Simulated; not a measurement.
# Co2Se6Fe2, r2SCAN: a self-consistent calculation at fixed positions

Program: an electronic-structure code (development build), plane waves with its own PAW datasets. The cell is a known structure type with other elements put in, then strained and with its atoms displaced. It was generated, and needn't be a real material.

## Input

Lengths are in Å, energies in eV and positions fractional. Keys for the starting density, mixing and convergence are left out.

```yaml
crystal:
  lattice:
    - [6.914227, 0.005019, 0.009025]
    - [0.002456, 3.397171, 0.022573]
    - [-3.041832, 0.056404, 8.761304]
  atoms:
    - { symbol: Co, position: [0.344702, 0.391164, 0.307978] }
    - { symbol: Co, position: [0.642354, 0.869235, 0.692605] }
    - { symbol: Se, position: [0.94923, 0.375966, 0.189644] }
    - { symbol: Se, position: [0.057066, 0.862813, 0.800985] }
    - { symbol: Se, position: [0.477859, 0.897932, 0.15233] }
    - { symbol: Se, position: [0.518165, 0.359875, 0.855268] }
    - { symbol: Se, position: [0.715606, 0.365203, 0.52475] }
    - { symbol: Se, position: [0.271487, 0.866004, 0.504441] }
    - { symbol: Fe, position: [0.125241, 0.913669, 0.091913] }
    - { symbol: Fe, position: [0.88022, 0.343474, 0.903174] }
kpoints:
  mp_grid: { grid: [3, 5, 2], shift: [0.0, 0.0, 0.0] }
magnetization:
  spin_polarized: false
scf:
  occupations: { method: fermi_dirac }
  lower_state_search: "off"
hamiltonian:
  pseudopotentials: { kind: paw }
  xc: r2scan
basis:
  ecutwfc: 500
```

## Result

- Free energy: -52102.1579 eV per cell, -5210.2158 eV per atom (its zero depends on the PAW datasets)
- Energy extrapolated to zero smearing: -52102.0134 eV per cell
- Valence electrons: 162
- k-points at the start of the run: 16
- Spin: not polarised

Electrons near each atom are the smooth valence density's integral over a sphere (radii in Å: Co 1.39, Se 1.40, Fe 1.40). The spheres may overlap, only waves up to 11 Å⁻¹ are summed, and the values aren't ionic charges.

| Atom | Electrons |
|---|---|
| Co 1 | 16.39 |
| Co 2 | 16.55 |
| Se 3 | 14.98 |
| Se 4 | 14.91 |
| Se 5 | 14.95 |
| Se 6 | 14.92 |
| Se 7 | 14.88 |
| Se 8 | 14.80 |
| Fe 9 | 15.82 |
| Fe 10 | 15.74 |

Long-wave Fourier components of the smooth valence density, as its integral over the cell times exp(-iG·r), in electrons:

| h k l | d, Å | Re | Im |
|---|---|---|---|
| 0 0 1 | 8.765 | 12.0 | 3.06 |
| 1 0 0 | 6.535 | -4.12 | -2.24 |
| 1 0 -1 | 6.321 | 52.0 | 0.73 |
| 1 0 1 | 4.572 | -8.87 | -0.43 |
| 0 0 2 | 4.382 | -13.6 | -5.15 |
| 1 0 -2 | 4.357 | 0.81 | -0.46 |
| 2 0 -1 | 3.453 | 15.7 | 2.16 |
| 0 1 0 | 3.397 | 3.69 | -3.94 |
| 2 0 0 | 3.267 | 11.6 | -2.56 |
| 1 0 2 | 3.189 | 7.76 | 0.40 |
| 0 1 1 | 3.182 | -5.96 | 3.61 |
| 2 0 -2 | 3.161 | -9.14 | -3.42 |
| 0 1 -1 | 3.153 | 13.1 | -13.8 |
| 1 0 -3 | 3.067 | 4.07 | 4.01 |

This state isn't known to be the ground state.
